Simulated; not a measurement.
# B2Be4O6Se2, r2SCAN: a self-consistent calculation at fixed positions

Program: an electronic-structure code (development build), plane waves with its own PAW datasets. The cell is a known structure type with other elements put in, at an estimated volume. It was generated, and needn't be a real material.

## Input

Lengths are in Å, energies in eV and positions fractional. Keys for the starting density, mixing and convergence are left out.

```yaml
crystal:
  lattice:
    - [4.836759, 0.0, 0.0]
    - [-2.418379, 4.188762, 0.0]
    - [-2.418379, 1.396254, 9.056723]
  atoms:
    - { symbol: B, position: [0.75, 0.25, 0.2501] }
    - { symbol: B, position: [0.25, 0.75, 0.7499] }
    - { symbol: Be, position: [0.43716, 0.56284, 0.31148] }
    - { symbol: Be, position: [0.06284, 0.93716, 0.18852] }
    - { symbol: Be, position: [0.56284, 0.43716, 0.68852] }
    - { symbol: Be, position: [0.93716, 0.06284, 0.81148] }
    - { symbol: O, position: [0.05878, 0.25, 0.2501] }
    - { symbol: O, position: [0.75, 0.55868, 0.2501] }
    - { symbol: O, position: [0.44132, 0.94122, 0.2501] }
    - { symbol: O, position: [0.94122, 0.75, 0.7499] }
    - { symbol: O, position: [0.25, 0.44132, 0.7499] }
    - { symbol: O, position: [0.55868, 0.05878, 0.7499] }
    - { symbol: Se, position: [0.5, 0.5, 0.5] }
    - { symbol: Se, position: [0.0, 0.0, 0.0] }
kpoints:
  mp_grid: { grid: [4, 4, 2], shift: [0.5, 0.5, 0.0] }
magnetization:
  spin_polarized: false
scf:
  occupations: { method: cold, width: 0.1571 }
  lower_state_search: "off"
hamiltonian:
  pseudopotentials: { kind: paw }
  xc: r2scan
basis:
  ecutwfc: 500
```

## Result

- Free energy: -15057.7993 eV per cell, -1075.5571 eV per atom (its zero depends on the PAW datasets)
- Energy extrapolated to zero smearing: -15057.7967 eV per cell
- Valence electrons: 82
- k-points at the start of the run: 16
- Spin: not polarised

Electrons near each atom are the smooth valence density's integral over a sphere (radii in Å: B 1.15, Be 1.31, O 0.95, Se 1.40). The spheres may overlap, only waves up to 11 Å⁻¹ are summed, and the values aren't ionic charges.

| Atom | Electrons |
|---|---|
| B 1 | 3.95 |
| B 2 | 3.95 |
| Be 3 | 3.91 |
| Be 4 | 3.90 |
| Be 5 | 3.91 |
| Be 6 | 3.90 |
| O 7 | 5.82 |
| O 8 | 5.82 |
| O 9 | 5.81 |
| O 10 | 5.82 |
| O 11 | 5.82 |
| O 12 | 5.81 |
| Se 13 | 15.55 |
| Se 14 | 15.55 |

Long-wave Fourier components of the smooth valence density, as its integral over the cell times exp(-iG·r), in electrons:

| h k l | d, Å | Re | Im |
|---|---|---|---|
| 0 0 1 | 9.057 | -0.02 | 0.00 |
| 0 0 2 | 4.528 | -11.9 | 0.00 |
| 0 1 1 | 4.003 | 22.0 | 0.00 |
| 1 0 -1 | 4.003 | 22.0 | 0.00 |
| 1 -1 0 | 4.003 | 22.0 | 0.00 |
| 0 1 -1 | 3.565 | 29.8 | 0.00 |
| 1 0 1 | 3.565 | 29.8 | 0.00 |
| 1 -1 -2 | 3.565 | 29.8 | 0.00 |
| 0 0 3 | 3.019 | 0.06 | 0.00 |
| 0 1 3 | 2.638 | 22.7 | 0.00 |
| 1 0 -3 | 2.638 | 22.7 | 0.00 |
| 1 -1 2 | 2.638 | 22.7 | 0.00 |
| 1 1 0 | 2.418 | 10.1 | 0.00 |
| 1 -2 -1 | 2.418 | 10.1 | 0.00 |

This state isn't known to be the ground state.
